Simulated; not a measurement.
# O2Cr2Cs2, HSE06: a self-consistent calculation at fixed positions

Program: an electronic-structure code (development build), plane waves with its own PAW datasets. The cell is a known structure type with other elements put in, at an estimated volume. It was generated, and needn't be a real material.

## Input

Lengths are in Å, energies in eV and positions fractional. Keys for the starting density, mixing and convergence are left out.

```yaml
crystal:
  lattice:
    - [5.974794, 0.0, 0.0]
    - [2.987397, -5.184772, 0.0]
    - [0.0, 0.0, -5.151348]
  atoms:
    - { symbol: O, position: [0.8739, 0.2522, 0.75], spin: 0.0 }
    - { symbol: O, position: [0.1261, 0.7478, 0.25], spin: 0.0 }
    - { symbol: Cr, position: [0.0, 0.0, 0.0], spin: 3.0 }
    - { symbol: Cr, position: [0.0, 0.0, 0.5], spin: -3.0 }
    - { symbol: Cs, position: [0.3285, 0.343, 0.75], spin: 0.0 }
    - { symbol: Cs, position: [0.6715, 0.657, 0.25], spin: 0.0 }
kpoints:
  mp_grid: { grid: [2, 2, 2], shift: [0, 0, 0] }
magnetization:
  spin_polarized: true
scf:
  occupations: { method: fermi_dirac }
hamiltonian:
  pseudopotentials: { kind: paw }
  xc: hse06
basis:
  ecutwfc: 420
```

## Result

The hybrid ran on the mesh above. Its free energy and density were then corrected to a 4×4×4 mesh, by adding the change that a PBE run showed between the two meshes.

- Free energy: -19239.6590 eV per cell, -3206.6098 eV per atom (its zero depends on the PAW datasets)
- Valence electrons: 58
- k-points at the start of the run: 6
- Spin: collinear
- Total spin moment of the cell: about -1.1 μB

Electrons near each atom are the smooth valence density's integral over a sphere (radii in Å: O 0.95, Cr 1.40, Cs 1.40). The spheres may overlap, only waves up to 11 Å⁻¹ are summed, and the values aren't ionic charges. The spin moments are the program's own, from other spheres that don't overlap.

| Atom | Electrons | Spin moment, μB |
|---|---|---|
| O 1 | 5.77 | -0.06 |
| O 2 | 5.77 | -0.06 |
| Cr 3 | 13.87 | 2.28 |
| Cr 4 | 14.00 | -2.73 |
| Cs 5 | 6.71 | -0.01 |
| Cs 6 | 6.71 | -0.01 |

Long-wave Fourier components of the smooth valence density, as its integral over the cell times exp(-iG·r), in electrons:

| h k l | d, Å | Re | Im |
|---|---|---|---|
| 0 1 0 | 5.185 | 17.1 | 0.00 |
| 1 0 0 | 5.177 | 26.3 | 0.00 |
| 1 1 0 | 5.177 | 26.3 | 0.00 |
| 0 0 1 | 5.151 | -0.09 | 0.00 |
| 0 1 1 | 3.654 | 16.9 | 0.00 |
| 0 1 -1 | 3.654 | -17.2 | 0.00 |
| 1 0 1 | 3.652 | 0.06 | 0.00 |
| 1 0 -1 | 3.652 | -0.25 | 0.00 |
| 1 1 1 | 3.652 | -0.25 | 0.00 |
| 1 1 -1 | 3.652 | 0.06 | 0.00 |
| 1 2 0 | 2.992 | 18.0 | 0.00 |
| 1 -1 0 | 2.992 | 18.0 | 0.00 |
| 2 1 0 | 2.987 | 33.8 | 0.00 |
| 0 2 0 | 2.592 | 7.14 | 0.00 |

This state isn't known to be the ground state. A hybrid can settle in a wrong state on a partly filled d or f shell, so these values are doubtful.
